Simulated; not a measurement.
# N6Mg6B2, a composed functional: a self-consistent calculation at fixed positions

Program: an electronic-structure code (development build), plane waves with its own PAW datasets. The cell is a known structure type with other elements put in, at an estimated volume, with no exact symmetry. It was generated, and needn't be a real material.

## Input

Lengths are in Å, energies in eV and positions fractional. Keys for the starting density, mixing and convergence are left out.

```yaml
crystal:
  lattice:
    - [1.75670868, 2.96470974, 0.02896803]
    - [-1.720678, 2.94391281, 0.02827834]
    - [0.00311899, 0.14952412, 15.08264344]
  atoms:
    - { symbol: "N", position: [0.354209, 0.334415, 0.245814] }
    - { symbol: "N", position: [0.656507, 0.655994, 0.748303] }
    - { symbol: "N", position: [0.993306, 0.002378, 0.081221] }
    - { symbol: "N", position: [0.010376, 0.010083, 0.58109] }
    - { symbol: "N", position: [0.018717, 0.980425, 0.413424] }
    - { symbol: "N", position: [0.008, 0.006511, 0.915587] }
    - { symbol: Mg, position: [0.341513, 0.317076, 0.119102] }
    - { symbol: Mg, position: [0.656648, 0.673379, 0.619003] }
    - { symbol: Mg, position: [0.342125, 0.32015, 0.374595] }
    - { symbol: Mg, position: [0.669455, 0.653076, 0.87655] }
    - { symbol: Mg, position: [0.971861, 0.991939, 0.254307] }
    - { symbol: Mg, position: [0.99927, 0.997833, 0.74875] }
    - { symbol: B, position: [0.996636, 0.013064, 0.998654] }
    - { symbol: B, position: [0.973127, 0.029464, 0.50219] }
kpoints:
  mp_grid: { grid: [6, 6, 2], shift: [0.5, 0.5, 0.0] }
magnetization:
  spin_polarized: false
scf:
  occupations: { method: cold, width: 0.286 }
  lower_state_search: "off"
hamiltonian:
  pseudopotentials: { kind: paw }
  xc: { exchange: r2scan, correlation: pbe }
basis:
  ecutwfc: 500
```

## Result

- Free energy: -14193.8903 eV per cell, -1013.8493 eV per atom (its zero depends on the PAW datasets)
- Energy extrapolated to zero smearing: -14193.8903 eV per cell
- Valence electrons: 96
- k-points at the start of the run: 36
- Spin: not polarised

Electrons near each atom are the smooth valence density's integral over a sphere (radii in Å: N 1.02, Mg 1.40, B 1.15). The spheres may overlap, only waves up to 11 Å⁻¹ are summed, and the values aren't ionic charges.

| Atom | Electrons |
|---|---|
| N 1 | 5.15 |
| N 2 | 5.13 |
| N 3 | 5.40 |
| N 4 | 5.47 |
| N 5 | 5.27 |
| N 6 | 5.40 |
| Mg 7 | 9.82 |
| Mg 8 | 9.78 |
| Mg 9 | 9.85 |
| Mg 10 | 9.81 |
| Mg 11 | 9.91 |
| Mg 12 | 9.84 |
| B 13 | 5.16 |
| B 14 | 4.99 |

Long-wave Fourier components of the smooth valence density, as its integral over the cell times exp(-iG·r), in electrons:

| h k l | d, Å | Re | Im |
|---|---|---|---|
| 0 0 1 | 15.081 | -0.13 | -0.10 |
| 0 0 2 | 7.540 | -12.2 | 0.30 |
| 0 0 3 | 5.027 | 1.07 | 0.30 |
| 0 0 4 | 3.770 | -11.7 | -2.51 |
| 0 0 5 | 3.016 | -1.20 | 0.78 |
| 1 0 0 | 3.013 | 11.6 | 1.19 |
| 0 1 0 | 2.981 | 13.8 | -0.79 |
| 1 0 1 | 2.960 | -21.1 | 0.80 |
| 1 1 0 | 2.954 | 13.8 | 0.37 |
| 1 0 -1 | 2.948 | 21.4 | -0.48 |
| 0 1 1 | 2.930 | -23.4 | -2.13 |
| 0 1 -1 | 2.919 | 22.0 | 0.07 |
| 1 1 1 | 2.909 | 25.3 | 1.20 |
| 1 1 -1 | 2.888 | -25.5 | -0.55 |

This state isn't known to be the ground state.
